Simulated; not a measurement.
# YIr2Si2, PBE: a self-consistent calculation at fixed positions

Program: an electronic-structure code (development build), plane waves with its own PAW datasets. The cell is a known structure type with other elements put in, at an estimated volume. It was generated, and needn't be a real material.

## Input

Lengths are in Å, energies in eV and positions fractional. Keys for the starting density, mixing and convergence are left out.

```yaml
crystal:
  lattice:
    - [0.0, 4.218926, 0.0]
    - [4.218926, 0.0, 0.0]
    - [2.109463, 2.109463, -4.8411]
  atoms:
    - { symbol: "Y", position: [0.0, 0.0, 0.0] }
    - { symbol: Ir, position: [0.75, 0.25, 0.5] }
    - { symbol: Ir, position: [0.25, 0.75, 0.5] }
    - { symbol: Si, position: [0.375, 0.375, 0.25] }
    - { symbol: Si, position: [0.625, 0.625, 0.75] }
kpoints:
  mp_grid: { grid: [5, 5, 4], shift: [0.0, 0.0, 0.0] }
magnetization:
  spin_polarized: false
scf:
  occupations: { method: fermi_dirac }
  lower_state_search: "off"
hamiltonian:
  pseudopotentials: { kind: paw }
  xc: pbe
basis:
  ecutwfc: 420
```

## Result

- Free energy: -28996.1158 eV per cell, -5799.2232 eV per atom (its zero depends on the PAW datasets)
- Energy extrapolated to zero smearing: -28996.0752 eV per cell
- Valence electrons: 53
- k-points at the start of the run: 33
- Spin: not polarised

Electrons near each atom are the smooth valence density's integral over a sphere (radii in Å: Y 1.40, Ir 1.40, Si 1.40). The spheres may overlap, only waves up to 11 Å⁻¹ are summed, and the values aren't ionic charges.

| Atom | Electrons |
|---|---|
| Y 1 | 8.82 |
| Ir 2 | 16.16 |
| Ir 3 | 16.16 |
| Si 4 | 3.91 |
| Si 5 | 3.91 |

Long-wave Fourier components of the smooth valence density, as its integral over the cell times exp(-iG·r), in electrons:

| h k l | d, Å | Re | Im |
|---|---|---|---|
| 0 0 1 | 4.841 | -19.4 | 0.00 |
| 0 1 0 | 3.868 | 4.08 | 0.00 |
| 0 1 1 | 3.868 | 4.08 | 0.00 |
| 1 0 0 | 3.868 | 4.08 | 0.00 |
| 1 0 1 | 3.868 | 4.08 | 0.00 |
| 1 1 1 | 2.983 | -12.6 | 0.00 |
| 1 -1 0 | 2.983 | -12.6 | 0.00 |
| 0 1 2 | 2.563 | 5.10 | 0.00 |
| 0 1 -1 | 2.563 | 5.10 | 0.00 |
| 1 0 2 | 2.563 | 5.10 | 0.00 |
| 1 0 -1 | 2.563 | 5.10 | 0.00 |
| 1 1 0 | 2.540 | 20.6 | 0.00 |
| 1 1 2 | 2.540 | 20.6 | 0.00 |
| 1 -1 1 | 2.540 | 20.6 | 0.00 |

This state isn't known to be the ground state.
